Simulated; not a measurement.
# ZnO4C4H4, a composed functional: a self-consistent calculation at fixed positions

Program: an electronic-structure code (development build), plane waves with its own PAW datasets. The cell is strained, with displaced atoms. It was generated, and needn't be a real material.

## Input

Lengths are in Å, energies in eV and positions fractional. Keys for the starting density, mixing and convergence are left out.

```yaml
crystal:
  lattice:
    - [3.875971, 2.792242, -0.101527]
    - [3.917879, -2.84536, -0.094595]
    - [2.193117, -0.007033, -5.810027]
  atoms:
    - { symbol: Zn, position: [0.004596, 0.000598, 0.992128] }
    - { symbol: O, position: [0.810312, 0.216, 0.754957] }
    - { symbol: O, position: [0.795678, 0.188848, 0.255352] }
    - { symbol: C, position: [0.38499, 0.404943, 0.596017] }
    - { symbol: C, position: [0.582741, 0.612322, 0.399525] }
    - { symbol: H, position: [0.235876, 0.532358, 0.675892] }
    - { symbol: H, position: [0.481891, 0.767669, 0.327929] }
    - { symbol: H, position: [0.277879, 0.303189, 0.500544] }
    - { symbol: H, position: [0.668319, 0.716118, 0.49637] }
    - { symbol: C, position: [0.54904, 0.186398, 0.763017] }
    - { symbol: C, position: [0.789535, 0.447339, 0.262683] }
    - { symbol: O, position: [0.417045, 0.016107, 0.911684] }
    - { symbol: O, position: [0.004171, 0.58063, 0.07822] }
kpoints:
  mp_grid: { grid: [4, 4, 3], shift: [0.0, 0.5, 0.5] }
magnetization:
  spin_polarized: false
scf:
  occupations: { method: fermi_dirac }
  lower_state_search: "off"
hamiltonian:
  pseudopotentials: { kind: paw }
  xc: { exchange: { slater: 0.51, pbe: 0.49 }, correlation: pbe }
basis:
  ecutwfc: 420
```

## Result

- Free energy: -6527.9886 eV per cell, -502.1530 eV per atom (its zero depends on the PAW datasets)
- Energy extrapolated to zero smearing: -6527.9886 eV per cell
- Valence electrons: 56
- k-points at the start of the run: 24
- Spin: not polarised

Electrons near each atom are the smooth valence density's integral over a sphere (radii in Å: Zn 1.40, O 0.95, C 1.06, H 0.66). The spheres may overlap, only waves up to 11 Å⁻¹ are summed, and the values aren't ionic charges.

| Atom | Electrons |
|---|---|
| Zn 1 | 12.14 |
| O 2 | 5.96 |
| O 3 | 5.95 |
| C 4 | 4.82 |
| C 5 | 5.19 |
| H 6 | 1.13 |
| H 7 | 1.26 |
| H 8 | 0.76 |
| H 9 | 0.81 |
| C 10 | 5.88 |
| C 11 | 5.39 |
| O 12 | 6.07 |
| O 13 | 5.75 |

Long-wave Fourier components of the smooth valence density, as its integral over the cell times exp(-iG·r), in electrons:

| h k l | d, Å | Re | Im |
|---|---|---|---|
| 0 0 1 | 5.753 | 12.1 | 0.73 |
| 0 1 0 | 4.475 | 5.75 | -10.4 |
| 1 0 0 | 4.413 | 5.65 | 9.07 |
| 0 1 1 | 4.009 | 20.8 | 8.17 |
| 1 0 1 | 3.976 | 20.6 | -7.78 |
| 1 1 1 | 3.762 | -4.69 | 0.15 |
| 1 1 0 | 3.611 | 10.6 | -0.16 |
| 0 1 -1 | 3.193 | 7.89 | -5.25 |
| 1 0 -1 | 3.164 | 8.15 | 3.39 |
| 0 0 2 | 2.877 | 2.02 | 2.40 |
| 1 1 2 | 2.828 | 3.92 | 1.51 |
| 1 -1 0 | 2.819 | -2.90 | -0.51 |
| 0 1 2 | 2.723 | 5.09 | 18.8 |
| 1 0 2 | 2.716 | 3.92 | -18.0 |

This state isn't known to be the ground state.
